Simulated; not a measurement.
# Pr2P2O8, PBE: a self-consistent calculation at fixed positions

Program: an electronic-structure code (development build), plane waves with its own PAW datasets. The cell is a known structure type with other elements put in, then strained and with its atoms displaced. It was generated, and needn't be a real material.

## Input

Lengths are in Å, energies in eV and positions fractional. Keys for the starting density, mixing and convergence are left out.

```yaml
crystal:
  lattice:
    - [-3.598531, 3.523099, 3.014047]
    - [3.615223, -3.708187, 3.244798]
    - [3.611345, 3.721, -3.225709]
  atoms:
    - { symbol: Pr, position: [0.879987, 0.122681, 0.747051] }
    - { symbol: Pr, position: [0.112071, 0.864851, 0.245302] }
    - { symbol: P, position: [0.605304, 0.352735, 0.236416] }
    - { symbol: P, position: [0.382871, 0.629719, 0.756798] }
    - { symbol: O, position: [0.654042, 0.224362, 0.435204] }
    - { symbol: O, position: [0.211024, 0.264923, 0.582583] }
    - { symbol: O, position: [0.288703, 0.22203, 0.079293] }
    - { symbol: O, position: [0.192768, 0.633398, 0.912435] }
    - { symbol: O, position: [0.367101, 0.79579, 0.575929] }
    - { symbol: O, position: [0.77006, 0.350755, 0.076451] }
    - { symbol: O, position: [0.707825, 0.775886, 0.921561] }
    - { symbol: O, position: [0.804844, 0.716139, 0.437383] }
kpoints:
  mp_grid: { grid: [4, 4, 4], shift: [0.0, 0.5, 0.5] }
magnetization:
  spin_polarized: false
scf:
  occupations: { method: fermi_dirac }
  lower_state_search: "off"
hamiltonian:
  pseudopotentials: { kind: paw }
  xc: pbe
basis:
  ecutwfc: 420
```

## Result

- Free energy: -19932.0158 eV per cell, -1661.0013 eV per atom (its zero depends on the PAW datasets)
- Energy extrapolated to zero smearing: -19931.5125 eV per cell
- Valence electrons: 84
- k-points at the start of the run: 32
- Spin: not polarised

Electrons near each atom are the smooth valence density's integral over a sphere (radii in Å: Pr 1.40, P 1.39, O 0.95). The spheres may overlap, only waves up to 11 Å⁻¹ are summed, and the values aren't ionic charges.

| Atom | Electrons |
|---|---|
| Pr 1 | 10.44 |
| Pr 2 | 10.43 |
| P 3 | 8.54 |
| P 4 | 7.65 |
| O 5 | 5.77 |
| O 6 | 5.72 |
| O 7 | 5.94 |
| O 8 | 5.78 |
| O 9 | 5.72 |
| O 10 | 5.88 |
| O 11 | 5.91 |
| O 12 | 5.74 |

Long-wave Fourier components of the smooth valence density, as its integral over the cell times exp(-iG·r), in electrons:

| h k l | d, Å | Re | Im |
|---|---|---|---|
| 0 0 1 | 5.122 | -0.15 | 1.28 |
| 1 -1 0 | 5.103 | 0.60 | -1.74 |
| 0 1 -1 | 4.874 | -4.50 | -0.52 |
| 0 1 0 | 4.740 | 4.04 | -0.32 |
| 1 0 -1 | 4.715 | 2.36 | -0.47 |
| 1 0 0 | 4.598 | 4.78 | 0.77 |
| 1 -1 1 | 3.617 | -25.6 | 0.33 |
| 1 -1 -1 | 3.613 | 26.1 | -0.21 |
| 1 1 -1 | 3.125 | -1.92 | 2.23 |
| 0 1 -2 | 2.937 | 6.15 | 1.20 |
| 1 -2 1 | 2.936 | 2.81 | -0.09 |
| 1 -2 0 | 2.905 | 4.42 | 1.33 |
| 1 0 -2 | 2.900 | 3.64 | 0.62 |
| 0 1 1 | 2.850 | -5.73 | 0.11 |

This state isn't known to be the ground state.
